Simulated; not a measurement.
# Ga2Pr2, PBE: a self-consistent calculation at fixed positions

Program: an electronic-structure code (development build), plane waves with its own PAW datasets. The cell matches entry 1523849 of the Crystallography Open Database, at 1.035 times its volume per atom.

## Input

Lengths are in Å, energies in eV and positions fractional. Keys for the starting density, mixing and convergence are left out.

```yaml
crystal:
  lattice:
    - [2.25143443, 5.73023439, 0.0]
    - [2.25143443, -5.73023439, 0.0]
    - [0.0, 0.0, -4.24293236]
  atoms:
    - { symbol: Ga, position: [0.356, 0.644, 0.75] }
    - { symbol: Ga, position: [0.644, 0.356, 0.25] }
    - { symbol: Pr, position: [0.075, 0.925, 0.75], spin: 2.0 }
    - { symbol: Pr, position: [0.925, 0.075, 0.25], spin: -2.0 }
kpoints:
  mp_grid: { grid: [4, 4, 4], shift: [0.5, 0.5, 0.5] }
magnetization:
  spin_polarized: true
scf:
  occupations: { method: cold, width: 0.0161 }
hamiltonian:
  pseudopotentials: { kind: paw }
  xc: pbe
basis:
  ecutwfc: 420
```

## Result

- Free energy: -21435.7509 eV per cell, -5358.9377 eV per atom (its zero depends on the PAW datasets)
- Energy extrapolated to zero smearing: -21435.7510 eV per cell
- Valence electrons: 52
- k-points at the start of the run: 32 (the crystal's symmetry wasn't imposed)
- Spin: collinear
- Total spin moment of the cell: about -4.5 μB

Electrons near each atom are the smooth valence density's integral over a sphere (radii in Å: Ga 1.40, Pr 1.40). The spheres may overlap, only waves up to 11 Å⁻¹ are summed, and the values aren't ionic charges. The spin moments are the program's own, from other spheres that don't overlap.

| Atom | Electrons | Spin moment, μB |
|---|---|---|
| Ga 1 | 11.82 | -0.01 |
| Ga 2 | 11.82 | 0.02 |
| Pr 3 | 10.73 | -2.02 |
| Pr 4 | 10.73 | -2.03 |

Long-wave Fourier components of the smooth valence density, as its integral over the cell times exp(-iG·r), in electrons:

| h k l | d, Å | Re | Im |
|---|---|---|---|
| 1 -1 0 | 5.730 | 6.40 | 0.00 |
| 0 1 0 | 4.191 | 1.53 | 0.00 |
| 1 0 0 | 4.191 | 1.53 | 0.00 |
| 1 -1 1 | 3.410 | -8.26 | 0.00 |
| 1 -1 -1 | 3.410 | 8.24 | 0.00 |
| 0 1 1 | 2.982 | -19.1 | 0.00 |
| 0 1 -1 | 2.982 | 19.1 | 0.00 |
| 1 0 1 | 2.982 | 19.1 | 0.00 |
| 1 0 -1 | 2.982 | -19.1 | 0.00 |
| 1 -2 0 | 2.913 | 18.1 | 0.00 |
| 2 -1 0 | 2.913 | 18.1 | 0.00 |
| 2 -2 0 | 2.865 | -18.6 | 0.01 |
| 1 -2 1 | 2.401 | 14.1 | 0.00 |
| 1 -2 -1 | 2.401 | -14.1 | 0.00 |

This state isn't known to be the ground state. An open f shell has many self-consistent states, and a run often ends in a higher one.
